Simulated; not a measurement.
# GdSi2Pt2, a composed functional: a self-consistent calculation at fixed positions

Program: an electronic-structure code (development build), plane waves with its own PAW datasets. The cell is a known structure type with other elements put in, then strained and with its atoms displaced. It was generated, and needn't be a real material.

## Input

Lengths are in Å, energies in eV and positions fractional. Keys for the starting density, mixing and convergence are left out.

```yaml
crystal:
  lattice:
    - [-0.048988, 4.124248, 0.00164]
    - [4.17711, -0.048988, -0.054199]
    - [2.128981, 2.035666, -5.044461]
  atoms:
    - { symbol: Gd, position: [0.98304, 0.969204, 0.013203] }
    - { symbol: Si, position: [0.381647, 0.4203, 0.224584] }
    - { symbol: Si, position: [0.623934, 0.604629, 0.774847] }
    - { symbol: Pt, position: [0.696982, 0.243666, 0.52816] }
    - { symbol: Pt, position: [0.269286, 0.783924, 0.483849] }
kpoints:
  mp_grid: { grid: [5, 5, 4], shift: [0.5, 0.0, 0.0] }
magnetization:
  spin_polarized: false
scf:
  occupations: { method: fermi_dirac }
  lower_state_search: standard
hamiltonian:
  pseudopotentials: { kind: paw }
  xc: { exchange: r2scan, correlation: pbe }
basis:
  ecutwfc: 500
```

## Result

- Free energy: -35689.8564 eV per cell, -7137.9713 eV per atom (its zero depends on the PAW datasets)
- Energy extrapolated to zero smearing: -35689.7680 eV per cell
- Valence electrons: 62
- k-points at the start of the run: 51
- Spin: not polarised

Electrons near each atom are the smooth valence density's integral over a sphere (radii in Å: Gd 1.40, Si 1.40, Pt 1.40). The spheres may overlap, only waves up to 11 Å⁻¹ are summed, and the values aren't ionic charges.

| Atom | Electrons |
|---|---|
| Gd 1 | 15.87 |
| Si 2 | 3.84 |
| Si 3 | 3.85 |
| Pt 4 | 17.23 |
| Pt 5 | 17.22 |

Long-wave Fourier components of the smooth valence density, as its integral over the cell times exp(-iG·r), in electrons:

| h k l | d, Å | Re | Im |
|---|---|---|---|
| 0 0 1 | 5.017 | -14.3 | -0.08 |
| 0 1 1 | 3.891 | 10.4 | 1.59 |
| 0 1 0 | 3.820 | 12.5 | 2.39 |
| 1 0 0 | 3.814 | 3.91 | 0.76 |
| 1 0 1 | 3.813 | 11.9 | 0.51 |
| 1 -1 0 | 2.969 | -8.64 | -4.93 |
| 1 1 1 | 2.900 | -8.78 | 2.39 |
| 0 1 2 | 2.644 | 7.27 | 0.68 |
| 1 0 -1 | 2.598 | 16.3 | 2.68 |
| 1 0 2 | 2.597 | 10.7 | -0.52 |
| 0 1 -1 | 2.578 | 4.28 | 2.71 |
| 1 -1 -1 | 2.576 | 26.6 | 4.08 |
| 1 -1 1 | 2.534 | 27.1 | 1.33 |
| 1 1 2 | 2.530 | 27.0 | 0.16 |

This state isn't known to be the ground state.
